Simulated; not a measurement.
# Ho2Cl2O4H4, PBE: a self-consistent calculation at fixed positions

Program: an electronic-structure code (development build), plane waves with its own PAW datasets. The cell is strained, with displaced atoms. It was generated, and needn't be a real material.

## Input

Lengths are in Å, energies in eV and positions fractional. Keys for the starting density, mixing and convergence are left out.

```yaml
crystal:
  lattice:
    - [6.279618, -0.008984, 0.002873]
    - [-0.005238, 3.638138, 0.015465]
    - [-1.95771, 0.029809, 6.319772]
  atoms:
    - { symbol: Ho, position: [0.294915, 0.265397, 0.125805] }
    - { symbol: Ho, position: [0.714626, 0.74419, 0.883062] }
    - { symbol: Cl, position: [0.235853, 0.748064, 0.429002] }
    - { symbol: Cl, position: [0.767726, 0.247256, 0.569832] }
    - { symbol: O, position: [0.104026, 0.751227, 0.909904] }
    - { symbol: O, position: [0.889065, 0.24095, 0.089739] }
    - { symbol: H, position: [0.127607, 0.746887, 0.771192] }
    - { symbol: H, position: [0.875616, 0.239671, 0.241965] }
    - { symbol: O, position: [0.546809, 0.738486, 0.163707] }
    - { symbol: O, position: [0.449741, 0.241397, 0.844239] }
    - { symbol: H, position: [0.652082, 0.739172, 0.305819] }
    - { symbol: H, position: [0.342622, 0.24719, 0.694122] }
kpoints:
  mp_grid: { grid: [3, 5, 3], shift: [0.5, 0.5, 0.5] }
magnetization:
  spin_polarized: false
scf:
  occupations: { method: fermi_dirac }
  lower_state_search: "off"
hamiltonian:
  pseudopotentials: { kind: paw }
  xc: pbe
basis:
  ecutwfc: 420
```

## Result

- Free energy: -27138.3549 eV per cell, -2261.5296 eV per atom (its zero depends on the PAW datasets)
- Energy extrapolated to zero smearing: -27137.6154 eV per cell
- Valence electrons: 84
- k-points at the start of the run: 23
- Spin: not polarised

Electrons near each atom are the smooth valence density's integral over a sphere (radii in Å: Ho 1.40, Cl 1.28, O 0.95, H 0.66). The spheres may overlap, only waves up to 11 Å⁻¹ are summed, and the values aren't ionic charges.

| Atom | Electrons |
|---|---|
| Ho 1 | 18.84 |
| Ho 2 | 18.83 |
| Cl 3 | 6.24 |
| Cl 4 | 6.24 |
| O 5 | 5.85 |
| O 6 | 5.79 |
| H 7 | 1.04 |
| H 8 | 0.89 |
| O 9 | 5.86 |
| O 10 | 5.80 |
| H 11 | 1.03 |
| H 12 | 0.92 |

Long-wave Fourier components of the smooth valence density, as its integral over the cell times exp(-iG·r), in electrons:

| h k l | d, Å | Re | Im |
|---|---|---|---|
| 0 0 1 | 6.321 | 31.1 | -0.93 |
| 1 0 0 | 5.999 | -9.62 | 0.30 |
| 1 0 -1 | 5.183 | 14.1 | -0.38 |
| 1 0 1 | 3.824 | -21.5 | 1.80 |
| 0 1 0 | 3.638 | -1.76 | 0.08 |
| 1 0 -2 | 3.215 | 20.6 | 0.78 |
| 0 1 1 | 3.165 | -14.2 | 1.49 |
| 0 0 2 | 3.160 | 4.30 | 0.27 |
| 0 1 -1 | 3.142 | 12.0 | -0.60 |
| 1 -1 0 | 3.111 | 17.2 | 0.07 |
| 1 1 0 | 3.110 | -15.5 | 1.65 |
| 2 0 -1 | 3.086 | -14.1 | 0.92 |
| 2 0 0 | 3.000 | -21.5 | 1.78 |
| 1 -1 -1 | 2.988 | 13.3 | 0.66 |

This state isn't known to be the ground state.
